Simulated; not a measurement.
# Ti4O6, a composed functional: a self-consistent calculation at fixed positions

Program: an electronic-structure code (development build), plane waves with its own PAW datasets. The cell matches entry 1010582 of the Crystallography Open Database, at 1.000 times its volume per atom.

## Input

Lengths are in Å, energies in eV and positions fractional. Keys for the starting density, mixing and convergence are left out.

```yaml
crystal:
  lattice:
    - [5.42, 0.0, 0.0]
    - [2.96542, 4.53682, 0.0]
    - [2.96542, 1.6044, 4.24365]
  atoms:
    - { symbol: Ti, position: [0.1, 0.1, 0.1] }
    - { symbol: Ti, position: [0.4, 0.4, 0.4] }
    - { symbol: Ti, position: [0.9, 0.9, 0.9] }
    - { symbol: Ti, position: [0.6, 0.6, 0.6] }
    - { symbol: O, position: [0.7, 0.8, 0.25] }
    - { symbol: O, position: [0.25, 0.7, 0.8] }
    - { symbol: O, position: [0.8, 0.25, 0.7] }
    - { symbol: O, position: [0.3, 0.2, 0.75] }
    - { symbol: O, position: [0.75, 0.3, 0.2] }
    - { symbol: O, position: [0.2, 0.75, 0.3] }
kpoints:
  mp_grid: { grid: [4, 4, 4], shift: [0.0, 0.0, 0.0] }
magnetization:
  spin_polarized: false
scf:
  occupations: { method: cold, width: 0.207 }
  lower_state_search: "off"
hamiltonian:
  pseudopotentials: { kind: paw }
  xc: { exchange: { b88: 0.6, rpw86: 0.4 }, correlation: pbesol }
basis:
  ecutwfc: 420
```

## Result

- Free energy: -13474.3016 eV per cell, -1347.4302 eV per atom (its zero depends on the PAW datasets)
- Energy extrapolated to zero smearing: -13474.3084 eV per cell
- Valence electrons: 84
- k-points at the start of the run: 13
- Spin: not polarised

Electrons near each atom are the smooth valence density's integral over a sphere (radii in Å: Ti 1.40, O 0.95). The spheres may overlap, only waves up to 11 Å⁻¹ are summed, and the values aren't ionic charges.

| Atom | Electrons |
|---|---|
| Ti 1 | 15.64 |
| Ti 2 | 15.64 |
| Ti 3 | 15.64 |
| Ti 4 | 15.64 |
| O 5 | 6.39 |
| O 6 | 6.39 |
| O 7 | 6.39 |
| O 8 | 6.39 |
| O 9 | 6.39 |
| O 10 | 6.39 |

Long-wave Fourier components of the smooth valence density, as its integral over the cell times exp(-iG·r), in electrons:

| h k l | d, Å | Re | Im |
|---|---|---|---|
| 0 1 1 | 3.732 | 19.7 | 0.00 |
| 1 0 1 | 3.732 | 19.7 | 0.00 |
| 1 1 0 | 3.732 | 19.7 | 0.00 |
| 1 1 2 | 2.704 | -29.4 | 0.00 |
| 1 2 1 | 2.704 | -29.4 | 0.00 |
| 2 1 1 | 2.704 | -29.4 | 0.00 |
| 0 1 -1 | 2.579 | 17.4 | 0.00 |
| 1 0 -1 | 2.579 | 17.4 | 0.00 |
| 1 -1 0 | 2.579 | 17.4 | 0.00 |
| 2 2 2 | 2.264 | -40.4 | 0.00 |
| 0 2 1 | 2.241 | 8.68 | 0.00 |
| 1 0 2 | 2.241 | 8.68 | 0.00 |
| 0 1 2 | 2.241 | -8.68 | 0.00 |
| 1 2 0 | 2.241 | -8.68 | 0.00 |

This state isn't known to be the ground state.
